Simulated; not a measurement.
# Fe2Rb2S4, a composed functional: a self-consistent calculation at fixed positions

Program: an electronic-structure code (development build), plane waves with its own PAW datasets. The cell is a slab in vacuum. It was generated, and needn't be a real material.

## Input

Lengths are in Å, energies in eV and positions fractional. Keys for the starting density, mixing and convergence are left out.

```yaml
crystal:
  lattice:
    - [5.34816, 0.0, 0.0]
    - [1.320466, 6.836644, 0.0]
    - [0.0, 0.0, 14.417661]
  atoms:
    - { symbol: Fe, position: [0.941801, 0.243009, 0.209631] }
    - { symbol: Fe, position: [0.442495, 0.244319, 0.210763] }
    - { symbol: Rb, position: [0.808672, 0.783496, 0.059734] }
    - { symbol: Rb, position: [0.581147, 0.706423, 0.363263] }
    - { symbol: S, position: [0.1344, 0.497567, 0.25362] }
    - { symbol: S, position: [0.677054, 0.291523, 0.081879] }
    - { symbol: S, position: [0.252908, 0.981823, 0.166911] }
    - { symbol: S, position: [0.720445, 0.18412, 0.344017] }
kpoints:
  mp_grid: { grid: [4, 3, 1], shift: [0.0, 0.0, 0.0] }
magnetization:
  spin_polarized: false
scf:
  occupations: { method: fermi_dirac }
  lower_state_search: "off"
hamiltonian:
  pseudopotentials: { kind: paw }
  xc: { exchange: r2scan, correlation: pbe }
basis:
  ecutwfc: 500
```

## Result

- Free energy: -19152.6001 eV per cell, -2394.0750 eV per atom (its zero depends on the PAW datasets)
- Energy extrapolated to zero smearing: -19152.4079 eV per cell
- Valence electrons: 74
- k-points at the start of the run: 7
- Spin: not polarised

Electrons near each atom are the smooth valence density's integral over a sphere (radii in Å: Fe 1.40, Rb 1.40, S 1.32). The spheres may overlap, only waves up to 11 Å⁻¹ are summed, and the values aren't ionic charges.

| Atom | Electrons |
|---|---|
| Fe 1 | 15.68 |
| Fe 2 | 15.66 |
| Rb 3 | 7.46 |
| Rb 4 | 7.45 |
| S 5 | 5.32 |
| S 6 | 5.29 |
| S 7 | 5.29 |
| S 8 | 5.23 |

Long-wave Fourier components of the smooth valence density, as its integral over the cell times exp(-iG·r), in electrons:

| h k l | d, Å | Re | Im |
|---|---|---|---|
| 0 0 1 | 14.418 | 14.8 | -58.9 |
| 0 0 2 | 7.209 | -29.1 | -16.0 |
| 0 1 0 | 6.837 | 1.49 | -24.9 |
| 0 1 1 | 6.177 | -22.9 | -7.12 |
| 0 1 -1 | 6.177 | 29.5 | -5.97 |
| 1 0 0 | 5.251 | -3.34 | 10.1 |
| 0 1 2 | 4.961 | -13.2 | 22.3 |
| 0 1 -2 | 4.961 | 15.7 | 31.4 |
| 1 0 1 | 4.934 | 7.45 | 4.57 |
| 1 0 -1 | 4.934 | 1.45 | 0.23 |
| 0 0 3 | 4.806 | -10.1 | 9.90 |
| 1 1 0 | 4.608 | -1.04 | -0.35 |
| 1 1 1 | 4.389 | -2.98 | 4.26 |
| 1 1 -1 | 4.389 | -0.47 | 3.64 |

This state isn't known to be the ground state.
